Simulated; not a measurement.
# Dy2B4C4, LDA: a self-consistent calculation at fixed positions

Program: an electronic-structure code (development build), plane waves with its own PAW datasets. The cell is strained, with displaced atoms. It was generated, and needn't be a real material.

## Input

Lengths are in Å, energies in eV and positions fractional. Keys for the starting density, mixing and convergence are left out.

```yaml
crystal:
  lattice:
    - [5.455209, 0.061319, 0.042516]
    - [0.061319, 5.451421, 0.046276]
    - [0.028302, 0.030805, 3.631183]
  atoms:
    - { symbol: Dy, position: [0.001405, 0.999167, 0.998338] }
    - { symbol: Dy, position: [0.492608, 0.492034, 0.978428] }
    - { symbol: B, position: [0.362606, 0.857672, 0.513541] }
    - { symbol: B, position: [0.131995, 0.346731, 0.49277] }
    - { symbol: B, position: [0.623087, 0.127592, 0.514904] }
    - { symbol: B, position: [0.862177, 0.630233, 0.505555] }
    - { symbol: C, position: [0.166212, 0.646658, 0.519941] }
    - { symbol: C, position: [0.346361, 0.159297, 0.486843] }
    - { symbol: C, position: [0.838896, 0.33173, 0.503882] }
    - { symbol: C, position: [0.672853, 0.831489, 0.490104] }
kpoints:
  mp_grid: { grid: [4, 4, 5], shift: [0.0, 0.0, 0.0] }
magnetization:
  spin_polarized: false
scf:
  occupations: { method: fermi_dirac }
  lower_state_search: "off"
hamiltonian:
  pseudopotentials: { kind: paw }
  xc: lda
total_charge: 1
basis:
  ecutwfc: 420
```

## Result

- Free energy: -22361.5590 eV per cell, -2236.1559 eV per atom (its zero depends on the PAW datasets)
- Energy extrapolated to zero smearing: -22360.7982 eV per cell
- Valence electrons: 67
- k-points at the start of the run: 42
- Spin: not polarised

Electrons near each atom are the smooth valence density's integral over a sphere (radii in Å: Dy 1.40, B 1.15, C 1.06). The spheres may overlap, only waves up to 11 Å⁻¹ are summed, and the values aren't ionic charges.

| Atom | Electrons |
|---|---|
| Dy 1 | 17.84 |
| Dy 2 | 17.85 |
| B 3 | 3.42 |
| B 4 | 3.63 |
| B 5 | 3.62 |
| B 6 | 3.63 |
| C 7 | 4.07 |
| C 8 | 4.26 |
| C 9 | 4.09 |
| C 10 | 4.15 |

Long-wave Fourier components of the smooth valence density, as its integral over the cell times exp(-iG·r), in electrons:

| h k l | d, Å | Re | Im |
|---|---|---|---|
| 1 0 0 | 5.454 | -0.09 | -0.86 |
| 0 1 0 | 5.450 | -0.06 | -0.98 |
| 1 1 0 | 3.899 | 22.8 | 1.40 |
| 1 -1 0 | 3.813 | 23.2 | -0.04 |
| 0 0 1 | 3.631 | 10.2 | 2.40 |
| 0 1 1 | 3.045 | -0.04 | -2.25 |
| 1 0 1 | 3.044 | 0.39 | -2.17 |
| 1 0 -1 | 3.001 | 0.02 | 0.60 |
| 0 1 -1 | 2.998 | 0.42 | 1.45 |
| 2 0 0 | 2.727 | 18.9 | 1.18 |
| 0 2 0 | 2.725 | 18.8 | 0.82 |
| 1 1 1 | 2.688 | 27.2 | 3.17 |
| 1 -1 -1 | 2.631 | 26.6 | -1.38 |
| 1 -1 1 | 2.628 | 26.6 | 0.71 |

This state isn't known to be the ground state.
